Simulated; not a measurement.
# V8Co8Si8, a composed functional +U: a self-consistent calculation at fixed positions

Program: an electronic-structure code (development build), plane waves with its own PAW datasets. The cell is strained, with displaced atoms. It was generated, and needn't be a real material.

## Input

Lengths are in Å, energies in eV and positions fractional. Keys for the starting density, mixing and convergence are left out.

```yaml
crystal:
  lattice:
    - [5.904841, 3.568671, 0.000354]
    - [-5.905039, 3.568998, -0.000704]
    - [0.000609, -0.000333, 6.802167]
  atoms:
    - { symbol: V, position: [0.141476, 0.098248, 0.826767] }
    - { symbol: V, position: [0.648918, 0.610807, 0.817342] }
    - { symbol: V, position: [0.610416, 0.144032, 0.335574] }
    - { symbol: V, position: [0.115734, 0.641999, 0.326813] }
    - { symbol: V, position: [0.901112, 0.352648, 0.64602] }
    - { symbol: V, position: [0.396178, 0.879857, 0.687024] }
    - { symbol: V, position: [0.379398, 0.388139, 0.180679] }
    - { symbol: V, position: [0.867674, 0.886764, 0.175071] }
    - { symbol: Co, position: [0.170356, 0.035058, 0.435036] }
    - { symbol: Co, position: [0.699461, 0.564412, 0.448622] }
    - { symbol: Co, position: [0.525047, 0.211803, 0.940265] }
    - { symbol: Co, position: [0.069066, 0.72293, 0.940024] }
    - { symbol: Co, position: [0.937408, 0.301467, 0.072943] }
    - { symbol: Co, position: [0.456279, 0.806584, 0.060866] }
    - { symbol: Co, position: [0.31044, 0.461081, 0.582489] }
    - { symbol: Co, position: [0.797038, 0.949076, 0.581035] }
    - { symbol: Si, position: [0.771042, 0.49667, 0.108846] }
    - { symbol: Si, position: [0.260666, 0.971991, 0.155114] }
    - { symbol: Si, position: [0.49274, 0.270126, 0.616376] }
    - { symbol: Si, position: [0.015412, 0.772303, 0.631349] }
    - { symbol: Si, position: [0.00035, 0.226233, 0.383474] }
    - { symbol: Si, position: [0.513771, 0.730065, 0.396554] }
    - { symbol: Si, position: [0.754419, 0.025323, 0.862603] }
    - { symbol: Si, position: [0.235681, 0.499307, 0.891178] }
kpoints:
  mp_grid: { grid: [3, 3, 3], shift: [0.0, 0.0, 0.0] }
magnetization:
  spin_polarized: false
scf:
  occupations: { method: fermi_dirac, width: 0.1207 }
  lower_state_search: "off"
hamiltonian:
  pseudopotentials: { kind: paw }
  xc: { exchange: r2scan, correlation: pbesol }
  hubbard:
    projectors: atomic
    sites:
      - { species: Co, l: d, u_eff: 3.73 }
      - { species: V, l: d, u_eff: 3.84 }
basis:
  ecutwfc: 500
```

## Result

- Free energy: -69535.5952 eV per cell, -2897.3165 eV per atom (its zero depends on the PAW datasets)
- Energy extrapolated to zero smearing: -69535.3349 eV per cell
- Valence electrons: 272
- k-points at the start of the run: 14
- Spin: not polarised

Electrons near each atom are the smooth valence density's integral over a sphere (radii in Å: V 1.40, Co 1.39, Si 1.40). The spheres may overlap, only waves up to 11 Å⁻¹ are summed, and the values aren't ionic charges.

| Atom | Electrons |
|---|---|
| V 1 | 12.40 |
| V 2 | 12.37 |
| V 3 | 12.33 |
| V 4 | 12.37 |
| V 5 | 12.43 |
| V 6 | 12.39 |
| V 7 | 12.27 |
| V 8 | 12.32 |
| Co 9 | 17.72 |
| Co 10 | 17.53 |
| Co 11 | 17.37 |
| Co 12 | 17.59 |
| Co 13 | 17.45 |
| Co 14 | 17.31 |
| Co 15 | 17.54 |
| Co 16 | 17.73 |
| Si 17 | 4.27 |
| Si 18 | 4.51 |
| Si 19 | 4.27 |
| Si 20 | 4.42 |
| Si 21 | 4.38 |
| Si 22 | 4.37 |
| Si 23 | 4.33 |
| Si 24 | 4.09 |

Eigenvalues of the Hubbard occupation matrices (for one spin):

- V 1 3d: 0.19 0.32 0.49 0.67 0.73
- V 2 3d: 0.18 0.31 0.50 0.67 0.73
- V 3 3d: 0.20 0.29 0.50 0.65 0.76
- V 4 3d: 0.20 0.34 0.43 0.65 0.79
- V 5 3d: 0.26 0.34 0.37 0.65 0.80
- V 6 3d: 0.20 0.32 0.52 0.66 0.71
- V 7 3d: 0.20 0.26 0.56 0.61 0.74
- V 8 3d: 0.18 0.33 0.46 0.66 0.75
- Co 9 3d: 0.78 0.81 0.89 0.90 0.92
- Co 10 3d: 0.75 0.81 0.88 0.89 0.92
- Co 11 3d: 0.78 0.81 0.87 0.89 0.90
- Co 12 3d: 0.77 0.81 0.88 0.90 0.92
- Co 13 3d: 0.78 0.83 0.87 0.88 0.92
- Co 14 3d: 0.77 0.80 0.88 0.89 0.92
- Co 15 3d: 0.78 0.82 0.87 0.89 0.92
- Co 16 3d: 0.79 0.80 0.88 0.90 0.92

Long-wave Fourier components of the smooth valence density, as the integral over the cell of the density times exp(-iG·r), in electrons:

| h k l | d, Å | Re | Im |
|---|---|---|---|
| 0 0 1 | 6.802 | -2.02 | 2.88 |
| 0 1 0 | 6.109 | 4.00 | 3.32 |
| 1 0 0 | 6.109 | -0.14 | -0.63 |
| 1 -1 0 | 5.905 | 4.44 | -4.31 |
| 0 1 -1 | 4.545 | 3.40 | -1.49 |
| 1 0 1 | 4.545 | -1.84 | -8.31 |
| 1 0 -1 | 4.545 | -5.34 | -1.97 |
| 0 1 1 | 4.545 | 0.61 | 1.33 |
| 1 -1 1 | 4.460 | -28.9 | -1.27 |
| 1 -1 -1 | 4.459 | -25.3 | -8.96 |
| 1 1 0 | 3.569 | 7.84 | 0.04 |
| 1 -2 0 | 3.447 | -1.50 | -4.24 |
| 2 -1 0 | 3.447 | -7.01 | 4.14 |
| 0 0 2 | 3.401 | 31.7 | -6.60 |

This state isn't known to be the ground state. Spin polarisation was switched off, and a magnetic state may lie much lower.
